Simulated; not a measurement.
# KAs2Li, a composed functional: a self-consistent calculation at fixed positions

Program: an electronic-structure code (development build), plane waves with its own PAW datasets. The cell is a known structure type with other elements put in, at an estimated volume, with no exact symmetry. It was generated, and needn't be a real material.

## Input

Lengths are in Å, energies in eV and positions fractional. Keys for the starting density, mixing and convergence are left out.

```yaml
crystal:
  lattice:
    - [-0.07336699, 3.36291904, 3.34068873]
    - [3.42202773, -0.06857601, 3.33589775]
    - [3.54864079, 3.48474212, -0.19518907]
  atoms:
    - { symbol: K, position: [0.448943, 0.480709, 0.525108] }
    - { symbol: As, position: [0.292807, 0.270114, 0.191976] }
    - { symbol: As, position: [0.703591, 0.765435, 0.78519] }
    - { symbol: Li, position: [0.953215, 0.980821, 0.98067] }
kpoints:
  mp_grid: { grid: [5, 5, 4], shift: [0.5, 0.0, 0.0] }
magnetization:
  spin_polarized: false
scf:
  occupations: { method: fermi_dirac, width: 0.1003 }
  lower_state_search: "off"
hamiltonian:
  pseudopotentials: { kind: paw }
  xc: { exchange: b88, correlation: pbe }
basis:
  ecutwfc: 420
```

## Result

- Free energy: -11480.2837 eV per cell, -2870.0709 eV per atom (its zero depends on the PAW datasets)
- Energy extrapolated to zero smearing: -11480.2443 eV per cell
- Valence electrons: 42
- k-points at the start of the run: 51
- Spin: not polarised

Electrons near each atom are the smooth valence density's integral over a sphere (radii in Å: K 1.40, As 1.40, Li 1.40). The spheres may overlap, only waves up to 11 Å⁻¹ are summed, and the values aren't ionic charges.

| Atom | Electrons |
|---|---|
| K 1 | 8.07 |
| As 2 | 13.81 |
| As 3 | 13.82 |
| Li 4 | 2.65 |

Long-wave Fourier components of the smooth valence density, as its integral over the cell times exp(-iG·r), in electrons:

| h k l | d, Å | Re | Im |
|---|---|---|---|
| 0 0 1 | 4.179 | 2.70 | 1.78 |
| 1 0 0 | 3.987 | -10.4 | -1.40 |
| 0 1 0 | 3.983 | -4.42 | -0.45 |
| 1 1 1 | 3.876 | -4.05 | -0.62 |
| 0 1 1 | 3.517 | -13.6 | 1.13 |
| 1 0 1 | 3.454 | -14.3 | -0.08 |
| 1 1 0 | 3.428 | -13.9 | 5.32 |
| 1 0 -1 | 2.528 | 20.2 | 1.33 |
| 0 1 -1 | 2.502 | 22.1 | -1.92 |
| 1 1 2 | 2.480 | 22.0 | 2.24 |
| 1 -1 0 | 2.449 | 22.0 | 3.12 |
| 1 2 1 | 2.388 | 21.5 | 0.17 |
| 2 1 1 | 2.369 | 20.2 | 3.10 |
| 0 1 2 | 2.166 | -10.2 | 0.93 |

This state isn't known to be the ground state.
